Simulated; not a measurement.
# Ti2Fe4O8, r2SCAN: a self-consistent calculation at fixed positions

Program: an electronic-structure code (development build), plane waves with its own PAW datasets. The cell is a known structure type with other elements put in, at an estimated volume. It was generated, and needn't be a real material.

## Input

Lengths are in Å, energies in eV and positions fractional. Keys for the starting density, mixing and convergence are left out.

```yaml
crystal:
  lattice:
    - [0.0, 4.21696194, 4.21696194]
    - [4.21696194, 0.0, 4.21696194]
    - [4.21696194, 4.21696194, 0.0]
  atoms:
    - { symbol: Ti, position: [0.125, 0.125, 0.125] }
    - { symbol: Ti, position: [0.875, 0.875, 0.875] }
    - { symbol: Fe, position: [0.5, 0.5, 0.5] }
    - { symbol: Fe, position: [0.0, 0.5, 0.5] }
    - { symbol: Fe, position: [0.5, 0.5, 0.0] }
    - { symbol: Fe, position: [0.5, 0.0, 0.5] }
    - { symbol: O, position: [0.2611, 0.2611, 0.2611] }
    - { symbol: O, position: [0.2833, 0.7389, 0.7389] }
    - { symbol: O, position: [0.2611, 0.2611, 0.7167] }
    - { symbol: O, position: [0.7389, 0.2833, 0.7389] }
    - { symbol: O, position: [0.7167, 0.2611, 0.2611] }
    - { symbol: O, position: [0.7389, 0.7389, 0.7389] }
    - { symbol: O, position: [0.2611, 0.7167, 0.2611] }
    - { symbol: O, position: [0.7389, 0.7389, 0.2833] }
kpoints:
  mp_grid: { grid: [4, 4, 4], shift: [0.0, 0.0, 0.0] }
magnetization:
  spin_polarized: false
scf:
  occupations: { method: cold, width: 0.0356 }
  lower_state_search: "off"
hamiltonian:
  pseudopotentials: { kind: paw }
  xc: r2scan
basis:
  ecutwfc: 500
```

## Result

- Free energy: -27504.7601 eV per cell, -1964.6257 eV per atom (its zero depends on the PAW datasets)
- Energy extrapolated to zero smearing: -27504.7601 eV per cell
- Valence electrons: 136
- k-points at the start of the run: 8
- Spin: not polarised

Electrons near each atom are the smooth valence density's integral over a sphere (radii in Å: Ti 1.40, Fe 1.40, O 0.95). The spheres may overlap, only waves up to 11 Å⁻¹ are summed, and the values aren't ionic charges.

| Atom | Electrons |
|---|---|
| Ti 1 | 11.19 |
| Ti 2 | 11.19 |
| Fe 3 | 16.16 |
| Fe 4 | 16.16 |
| Fe 5 | 16.16 |
| Fe 6 | 16.16 |
| O 7 | 5.73 |
| O 8 | 5.73 |
| O 9 | 5.73 |
| O 10 | 5.73 |
| O 11 | 5.73 |
| O 12 | 5.73 |
| O 13 | 5.73 |
| O 14 | 5.73 |

Long-wave Fourier components of the smooth valence density, as its integral over the cell times exp(-iG·r), in electrons:

| h k l | d, Å | Re | Im |
|---|---|---|---|
| 0 0 1 | 4.869 | -18.8 | 0.00 |
| 0 1 0 | 4.869 | -18.8 | 0.00 |
| 1 0 0 | 4.869 | -18.8 | 0.00 |
| 1 1 1 | 4.869 | 18.8 | 0.00 |
| 0 1 -1 | 2.982 | 14.9 | 0.00 |
| 1 0 -1 | 2.982 | 14.9 | 0.00 |
| 1 1 2 | 2.982 | -14.9 | 0.00 |
| 1 2 1 | 2.982 | -14.9 | 0.00 |
| 1 -1 0 | 2.982 | 14.9 | 0.00 |
| 2 1 1 | 2.982 | -14.9 | 0.00 |
| 1 2 2 | 2.543 | -28.4 | 0.00 |
| 2 1 2 | 2.543 | -28.4 | 0.00 |
| 0 1 2 | 2.543 | -28.4 | 0.00 |
| 0 2 1 | 2.543 | -28.4 | 0.00 |

This state isn't known to be the ground state.
